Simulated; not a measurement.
# MgAlF5, r2SCANh: a self-consistent calculation at fixed positions

Program: an electronic-structure code (development build), plane waves with its own PAW datasets. The cell is strained, with displaced atoms. It was generated, and needn't be a real material.

## Input

Lengths are in Å, energies in eV and positions fractional. Keys for the starting density, mixing and convergence are left out.

```yaml
crystal:
  lattice:
    - [0.025372, 0.151708, 3.655837]
    - [3.764297, -3.073797, 1.722851]
    - [3.621155, 2.934004, -1.670804]
  atoms:
    - { symbol: Mg, position: [0.006222, 0.956008, 0.023638] }
    - { symbol: Al, position: [0.960323, 0.53064, 0.465286] }
    - { symbol: F, position: [0.046068, 0.705802, 0.692519] }
    - { symbol: F, position: [0.991434, 0.219252, 0.266797] }
    - { symbol: F, position: [0.451472, 0.53465, 0.531116] }
    - { symbol: F, position: [0.741047, 0.785005, 0.196636] }
    - { symbol: F, position: [0.254597, 0.193333, 0.776933] }
kpoints:
  mp_grid: { grid: [4, 2, 2], shift: [0, 0, 0] }
magnetization:
  spin_polarized: false
scf:
  occupations: { method: fermi_dirac, width: 0.0974 }
hamiltonian:
  pseudopotentials: { kind: paw }
  xc: r2scanh
basis:
  ecutwfc: 500
```

## Result

The hybrid ran on the mesh above. Its free energy and density were then corrected to a 6×4×4 mesh, by adding the change that an r2SCAN run showed between the two meshes.

- Free energy: -6523.3086 eV per cell, -931.9012 eV per atom (its zero depends on the PAW datasets)
- Valence electrons: 48
- k-points at the start of the run: 12
- Spin: not polarised

Electrons near each atom are the smooth valence density's integral over a sphere (radii in Å: Mg 1.40, Al 1.40, F 0.96). The spheres may overlap, only waves up to 11 Å⁻¹ are summed, and the values aren't ionic charges.

| Atom | Electrons |
|---|---|
| Mg 1 | 9.45 |
| Al 2 | 6.28 |
| F 3 | 6.95 |
| F 4 | 6.80 |
| F 5 | 6.87 |
| F 6 | 6.91 |
| F 7 | 6.77 |

Long-wave Fourier components of the smooth valence density, as its integral over the cell times exp(-iG·r), in electrons:

| h k l | d, Å | Re | Im |
|---|---|---|---|
| 0 1 0 | 4.813 | 3.49 | 3.86 |
| 0 0 1 | 4.632 | 0.76 | -0.21 |
| 0 1 1 | 3.690 | 14.7 | -3.88 |
| 1 1 0 | 3.290 | 2.52 | 1.50 |
| 1 0 0 | 3.258 | 13.1 | -3.25 |
| 1 0 -1 | 3.248 | -3.96 | 5.43 |
| 0 1 -1 | 3.070 | 13.8 | 3.88 |
| 1 1 -1 | 3.025 | 6.62 | 0.94 |
| 1 -1 -1 | 2.450 | -5.72 | 0.02 |
| 1 1 1 | 2.435 | -7.71 | -1.35 |
| 0 2 0 | 2.407 | -6.70 | -4.22 |
| 1 2 0 | 2.378 | -12.8 | -0.43 |
| 1 -1 0 | 2.341 | 17.1 | 0.45 |
| 0 0 2 | 2.316 | -5.70 | -7.08 |

This state isn't known to be the ground state.
